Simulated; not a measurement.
# SmRu2Si2, PBE: a self-consistent calculation at fixed positions

Program: an electronic-structure code (development build), plane waves with its own PAW datasets. The cell is a known structure type with other elements put in, at an estimated volume. It was generated, and needn't be a real material.

## Input

Lengths are in Å, energies in eV and positions fractional. Keys for the starting density, mixing and convergence are left out.

```yaml
crystal:
  lattice:
    - [0.0, 4.16101892, 0.0]
    - [4.16101892, 0.0, 0.0]
    - [2.08050946, 2.08050946, -4.73415455]
  atoms:
    - { symbol: Sm, position: [0.0, 0.0, 0.0] }
    - { symbol: Ru, position: [0.75, 0.25, 0.5] }
    - { symbol: Ru, position: [0.25, 0.75, 0.5] }
    - { symbol: Si, position: [0.354, 0.354, 0.292] }
    - { symbol: Si, position: [0.646, 0.646, 0.708] }
kpoints:
  mp_grid: { grid: [5, 5, 4], shift: [0.5, 0.5, 0.0] }
magnetization:
  spin_polarized: true
scf:
  occupations: { method: fermi_dirac }
hamiltonian:
  pseudopotentials: { kind: paw }
  xc: pbe
basis:
  ecutwfc: 420
```

## Result

- Free energy: -21277.1578 eV per cell, -4255.4316 eV per atom (its zero depends on the PAW datasets)
- Energy extrapolated to zero smearing: -21277.0202 eV per cell
- Valence electrons: 56
- k-points at the start of the run: 33
- Spin: collinear
- Total spin moment of the cell: about 5.7 μB

Electrons near each atom are the smooth valence density's integral over a sphere (radii in Å: Sm 1.40, Ru 1.40, Si 1.40). The spheres may overlap, only waves up to 11 Å⁻¹ are summed, and the values aren't ionic charges. The spin moments are the program's own, from other spheres that don't overlap.

| Atom | Electrons | Spin moment, μB |
|---|---|---|
| Sm 1 | 13.78 | 5.49 |
| Ru 2 | 15.69 | -0.04 |
| Ru 3 | 15.69 | -0.04 |
| Si 4 | 4.18 | 0.00 |
| Si 5 | 4.18 | 0.00 |

Long-wave Fourier components of the smooth valence density, as its integral over the cell times exp(-iG·r), in electrons:

| h k l | d, Å | Re | Im |
|---|---|---|---|
| 0 0 1 | 4.734 | -15.1 | 0.00 |
| 0 1 0 | 3.809 | 8.40 | 0.00 |
| 0 1 1 | 3.809 | 8.40 | 0.00 |
| 1 0 0 | 3.809 | 8.40 | 0.00 |
| 1 0 1 | 3.809 | 8.40 | 0.00 |
| 1 1 1 | 2.942 | -8.45 | 0.00 |
| 1 -1 0 | 2.942 | -8.45 | 0.00 |
| 0 1 2 | 2.515 | 8.28 | 0.00 |
| 0 1 -1 | 2.515 | 8.28 | 0.00 |
| 1 0 2 | 2.515 | 8.28 | 0.00 |
| 1 0 -1 | 2.515 | 8.28 | 0.00 |
| 1 1 0 | 2.499 | 22.7 | 0.00 |
| 1 1 2 | 2.499 | 22.7 | 0.00 |
| 1 -1 1 | 2.499 | 22.7 | 0.00 |

This state isn't known to be the ground state. An open f shell has many self-consistent states, and a run often ends in a higher one.
